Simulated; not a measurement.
# HgSnCu2Se4, PBE +U with spin-orbit coupling: a self-consistent calculation at fixed positions

Program: an electronic-structure code (development build), plane waves with its own PAW datasets. The cell is a known structure type with other elements put in, then strained and with its atoms displaced. It was generated, and needn't be a real material.

## Input

Lengths are in Å, energies in eV and positions fractional. Keys for the starting density, mixing and convergence are left out.

```yaml
crystal:
  lattice:
    - [-0.001346, 5.831854, -0.000511]
    - [5.834149, -0.001346, -0.000262]
    - [2.916656, 2.915751, -5.675628]
  atoms:
    - { symbol: Hg, position: [0.014096, 0.978538, 0.002246] }
    - { symbol: Sn, position: [0.513111, 0.498745, 0.983218] }
    - { symbol: Cu, position: [0.256591, 0.738603, 0.493939], spin: 1, spin_axis: [0.41573, 0.4156, -0.80898] }
    - { symbol: Cu, position: [0.732597, 0.252007, 0.48573], spin: 1, spin_axis: [0.41573, 0.4156, -0.80898] }
    - { symbol: Se, position: [0.598883, 0.620265, 0.257046] }
    - { symbol: Se, position: [0.416512, 0.865895, 0.741555] }
    - { symbol: Se, position: [0.132821, 0.136182, 0.247233] }
    - { symbol: Se, position: [0.883565, 0.377677, 0.750095] }
kpoints:
  mp_grid: { grid: [4, 4, 3], shift: [0.0, 0.0, 0.0] }
magnetization:
  noncollinear: true
  spin_orbit: true
scf:
  occupations: { method: cold, width: 0.1696 }
hamiltonian:
  pseudopotentials: { kind: paw_fr }
  xc: pbe
  hubbard:
    projectors: all-electron-ortho-atomic
    sites: [{ species: Cu, l: d, u_eff: 3.63 }]
basis:
  ecutwfc: 420
```

## Result

- Free energy: -55009.1246 eV per cell, -6876.1406 eV per atom (its zero depends on the PAW datasets)
- Energy extrapolated to zero smearing: -55009.1288 eV per cell
- Valence electrons: 136
- k-points at the start of the run: 48
- Spin: spinor wavefunctions, with every site's spin moment under 0.01 μB

Electrons near each atom are the smooth valence density's integral over a sphere (radii in Å: Hg 1.40, Sn 1.40, Cu 1.40, Se 1.40). The spheres may overlap, only waves up to 11 Å⁻¹ are summed, and the values aren't ionic charges.

| Atom | Electrons |
|---|---|
| Hg 1 | 18.69 |
| Sn 2 | 12.53 |
| Cu 3 | 18.53 |
| Cu 4 | 18.50 |
| Se 5 | 15.19 |
| Se 6 | 15.24 |
| Se 7 | 15.15 |
| Se 8 | 15.15 |

Eigenvalues of the Hubbard occupation matrices (spin and orbital together):

- Cu 3 3d: 0.98 0.98 0.99 0.99 0.99 0.99 0.99 0.99 0.99 0.99
- Cu 4 3d: 0.98 0.98 0.99 0.99 0.99 0.99 0.99 0.99 0.99 0.99

Long-wave Fourier components of the smooth valence density, as its integral over the cell times exp(-iG·r), in electrons:

| h k l | d, Å | Re | Im |
|---|---|---|---|
| 0 0 1 | 5.675 | -7.23 | -1.27 |
| 0 1 1 | 5.189 | 4.54 | -0.12 |
| 0 1 0 | 5.189 | 2.23 | 1.87 |
| 1 0 1 | 5.188 | 5.71 | -1.51 |
| 1 0 0 | 5.187 | -0.67 | -0.53 |
| 1 -1 0 | 4.125 | -7.13 | 2.03 |
| 1 1 1 | 4.124 | -7.10 | -6.78 |
| 1 -1 1 | 3.337 | 50.1 | -46.9 |
| 1 -1 -1 | 3.337 | 54.7 | 39.1 |
| 1 1 2 | 3.336 | 53.8 | 53.4 |
| 1 1 0 | 3.336 | 50.4 | -43.9 |
| 0 1 2 | 3.175 | 6.37 | -1.93 |
| 1 0 2 | 3.174 | 2.26 | -3.36 |
| 0 1 -1 | 3.174 | 8.01 | 1.56 |

This state isn't known to be the ground state.
